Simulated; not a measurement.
# O2HCr, PBE with spin-orbit coupling: a self-consistent calculation at fixed positions

Program: an electronic-structure code (development build), plane waves with its own PAW datasets. The cell is a known structure type with other elements put in, then strained and with its atoms displaced. It was generated, and needn't be a real material.

## Input

Lengths are in Å, energies in eV and positions fractional. Keys for the starting density, mixing and convergence are left out.

```yaml
crystal:
  lattice:
    - [1.331929, 2.310168, -0.008945]
    - [-1.333299, 2.310959, -0.012885]
    - [0.008592, -1.566399, 5.505966]
  atoms:
    - { symbol: O, position: [0.124353, 0.061272, 0.370892] }
    - { symbol: O, position: [0.856074, 0.857296, 0.635921] }
    - { symbol: H, position: [0.972698, 0.011046, 0.003537] }
    - { symbol: Cr, position: [0.505382, 0.507964, 0.478168], spin: 3, spin_axis: [0.0015, -0.27363, 0.96183] }
kpoints:
  mp_grid: { grid: [8, 8, 4], shift: [0.5, 0.0, 0.5] }
magnetization:
  noncollinear: true
  spin_orbit: true
scf:
  occupations: { method: gaussian, width: 0.0286 }
hamiltonian:
  pseudopotentials: { kind: paw_fr }
  xc: pbe
basis:
  ecutwfc: 420
```

## Result

- Free energy: -4521.4357 eV per cell, -1130.3589 eV per atom (its zero depends on the PAW datasets)
- Energy extrapolated to zero smearing: -4521.4354 eV per cell
- Valence electrons: 27
- k-points at the start of the run: 256
- Spin: spinor wavefunctions
- Total spin moment of the cell: about (0.0, -0.3, 0.9) μB

Electrons near each atom are the smooth valence density's integral over a sphere (radii in Å: O 0.95, H 0.66, Cr 1.40). The spheres may overlap, only waves up to 11 Å⁻¹ are summed, and the values aren't ionic charges. The spin moments are the program's own, under a smooth weight round each atom that overlaps its neighbours', so an atom can show some of a neighbour's spin and they needn't add up to the total.

| Atom | Electrons | Spin moment (x, y, z), μB |
|---|---|---|
| O 1 | 6.35 | 0.01, -0.14, 0.43 |
| O 2 | 6.01 | 0.01, -0.10, 0.32 |
| H 3 | 0.45 | -0.01, 0.07, -0.20 |
| Cr 4 | 18.47 | 0.02, -0.32, 1.00 |

Long-wave Fourier components of the smooth valence density, as the integral over the cell of the density times exp(-iG·r), in electrons:

| h k l | d, Å | Re | Im |
|---|---|---|---|
| 0 0 1 | 5.498 | -18.4 | -1.46 |
| 0 0 2 | 2.749 | 8.29 | 2.41 |
| 1 1 -1 | 2.291 | -2.42 | 3.38 |
| 1 0 0 | 2.285 | -2.44 | 0.62 |
| 0 1 0 | 2.285 | -1.62 | 1.82 |
| 0 1 -1 | 2.228 | 7.01 | -1.59 |
| 1 0 -1 | 2.224 | 8.40 | -1.12 |
| 1 1 0 | 2.219 | 8.33 | -0.41 |
| 1 1 -2 | 2.024 | 0.77 | -4.57 |
| 1 0 1 | 2.012 | 0.80 | 0.48 |
| 0 1 1 | 2.009 | 1.08 | -0.92 |
| 0 1 -2 | 1.898 | -9.29 | 0.83 |
| 1 0 -2 | 1.893 | -10.2 | 1.48 |
| 1 1 1 | 1.884 | -10.2 | -1.64 |

This state isn't known to be the ground state.
